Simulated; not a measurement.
# TbPd2Si2, PBE: a self-consistent calculation at fixed positions

Program: an electronic-structure code (development build), plane waves with its own PAW datasets. The cell is strained, with displaced atoms. It was generated, and needn't be a real material.

## Input

Lengths are in Å, energies in eV and positions fractional. Keys for the starting density, mixing and convergence are left out.

```yaml
crystal:
  lattice:
    - [-0.040702, 3.984908, 0.019565]
    - [3.994045, -0.040702, -0.05147]
    - [2.039378, 1.948267, -4.904486]
  atoms:
    - { symbol: Tb, position: [0.986935, 0.024741, 0.003341] }
    - { symbol: Pd, position: [0.783297, 0.271327, 0.464388] }
    - { symbol: Pd, position: [0.284303, 0.740068, 0.490748] }
    - { symbol: Si, position: [0.402192, 0.380515, 0.227497] }
    - { symbol: Si, position: [0.642933, 0.618185, 0.795026] }
kpoints:
  mp_grid: { grid: [5, 5, 4], shift: [0.5, 0.0, 0.0] }
magnetization:
  spin_polarized: false
scf:
  occupations: { method: fermi_dirac }
  lower_state_search: "off"
hamiltonian:
  pseudopotentials: { kind: paw }
  xc: pbe
basis:
  ecutwfc: 420
```

## Result

- Free energy: -25159.5689 eV per cell, -5031.9138 eV per atom (its zero depends on the PAW datasets)
- Energy extrapolated to zero smearing: -25159.1576 eV per cell
- Valence electrons: 63
- k-points at the start of the run: 51
- Spin: not polarised

Electrons near each atom are the smooth valence density's integral over a sphere (radii in Å: Tb 1.40, Pd 1.40, Si 1.40). The spheres may overlap, only waves up to 11 Å⁻¹ are summed, and the values aren't ionic charges.

| Atom | Electrons |
|---|---|
| Tb 1 | 17.00 |
| Pd 2 | 17.72 |
| Pd 3 | 17.69 |
| Si 4 | 4.29 |
| Si 5 | 3.86 |

Long-wave Fourier components of the smooth valence density, as its integral over the cell times exp(-iG·r), in electrons:

| h k l | d, Å | Re | Im |
|---|---|---|---|
| 0 0 1 | 4.887 | -13.3 | -4.65 |
| 0 1 1 | 3.729 | 10.7 | -2.14 |
| 1 0 0 | 3.702 | 10.7 | 1.52 |
| 1 0 1 | 3.677 | 12.8 | 1.30 |
| 0 1 0 | 3.663 | 7.99 | -2.00 |
| 1 -1 0 | 2.849 | -9.16 | 6.25 |
| 1 1 1 | 2.792 | -9.21 | 0.94 |
| 0 1 2 | 2.557 | 11.7 | -1.70 |
| 1 0 -1 | 2.534 | 9.03 | 1.56 |
| 1 0 2 | 2.511 | 6.96 | 0.08 |
| 0 1 -1 | 2.493 | 13.8 | -1.92 |
| 1 -1 -1 | 2.489 | 28.3 | -3.60 |
| 0 0 2 | 2.444 | 27.0 | 5.01 |
| 1 1 2 | 2.436 | 29.0 | -0.57 |

This state isn't known to be the ground state.
